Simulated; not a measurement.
# SnTaO3Sb2Pt2Br2, PBE: a self-consistent calculation at fixed positions

Program: an electronic-structure code (development build), plane waves with its own PAW datasets. The cell is a stack of two films. It was generated, and needn't be a real material.

## Input

Lengths are in Å, energies in eV and positions fractional. Keys for the starting density, mixing and convergence are left out.

```yaml
crystal:
  lattice:
    - [3.897188, -3.5e-05, -0.000132]
    - [3.5e-05, -3.896945, -0.00012]
    - [-0.000423, 0.000382, 12.46549]
  atoms:
    - { symbol: Sn, position: [0.271605, 0.80562, 0.233214] }
    - { symbol: Ta, position: [0.747528, 0.330231, 0.071459] }
    - { symbol: O, position: [0.783925, 0.866955, 0.079077] }
    - { symbol: O, position: [0.289556, 0.317145, 0.066533] }
    - { symbol: O, position: [0.794264, 0.322426, 0.213652] }
    - { symbol: Sb, position: [0.863645, 0.586927, 0.743039] }
    - { symbol: Sb, position: [0.375012, 0.085533, 0.534432] }
    - { symbol: Pt, position: [0.327557, 0.600008, 0.627528] }
    - { symbol: Pt, position: [0.831811, 0.061505, 0.623387] }
    - { symbol: Br, position: [0.821382, 0.598861, 0.405982] }
    - { symbol: Br, position: [0.343427, 0.076331, 0.86274] }
kpoints:
  mp_grid: { grid: [5, 5, 2], shift: [0.0, 0.0, 0.5] }
magnetization:
  spin_polarized: false
scf:
  occupations: { method: fermi_dirac }
  lower_state_search: "off"
hamiltonian:
  pseudopotentials: { kind: paw }
  xc: pbe
basis:
  ecutwfc: 420
```

## Result

- Free energy: -61234.2144 eV per cell, -5566.7468 eV per atom (its zero depends on the PAW datasets)
- Energy extrapolated to zero smearing: -61234.1810 eV per cell
- Valence electrons: 125
- k-points at the start of the run: 25
- Spin: not polarised

Electrons near each atom are the smooth valence density's integral over a sphere (radii in Å: Sn 1.40, Ta 1.40, O 0.95, Sb 1.40, Pt 1.40, Br 1.40). The spheres may overlap, only waves up to 11 Å⁻¹ are summed, and the values aren't ionic charges.

| Atom | Electrons |
|---|---|
| Sn 1 | 11.91 |
| Ta 2 | 12.59 |
| O 3 | 5.85 |
| O 4 | 5.86 |
| O 5 | 5.77 |
| Sb 6 | 13.71 |
| Sb 7 | 14.59 |
| Pt 8 | 18.01 |
| Pt 9 | 18.09 |
| Br 10 | 6.14 |
| Br 11 | 6.12 |

Long-wave Fourier components of the smooth valence density, as its integral over the cell times exp(-iG·r), in electrons:

| h k l | d, Å | Re | Im |
|---|---|---|---|
| 0 0 1 | 12.466 | -16.0 | 13.9 |
| 0 0 2 | 6.233 | -3.21 | -49.5 |
| 0 0 3 | 4.155 | 6.68 | 7.85 |
| 1 0 0 | 3.897 | -1.06 | 4.12 |
| 0 1 0 | 3.897 | 0.50 | -0.14 |
| 1 0 -1 | 3.720 | 5.64 | 6.03 |
| 1 0 1 | 3.720 | 1.32 | 11.3 |
| 0 1 -1 | 3.720 | -4.81 | -5.38 |
| 0 1 1 | 3.719 | -9.35 | -8.93 |
| 1 0 -2 | 3.304 | -15.5 | -4.44 |
| 0 1 -2 | 3.304 | 16.7 | -15.8 |
| 1 0 2 | 3.304 | -7.62 | -1.78 |
| 0 1 2 | 3.304 | 7.18 | -19.6 |
| 0 0 4 | 3.116 | -6.36 | -12.2 |

This state isn't known to be the ground state.
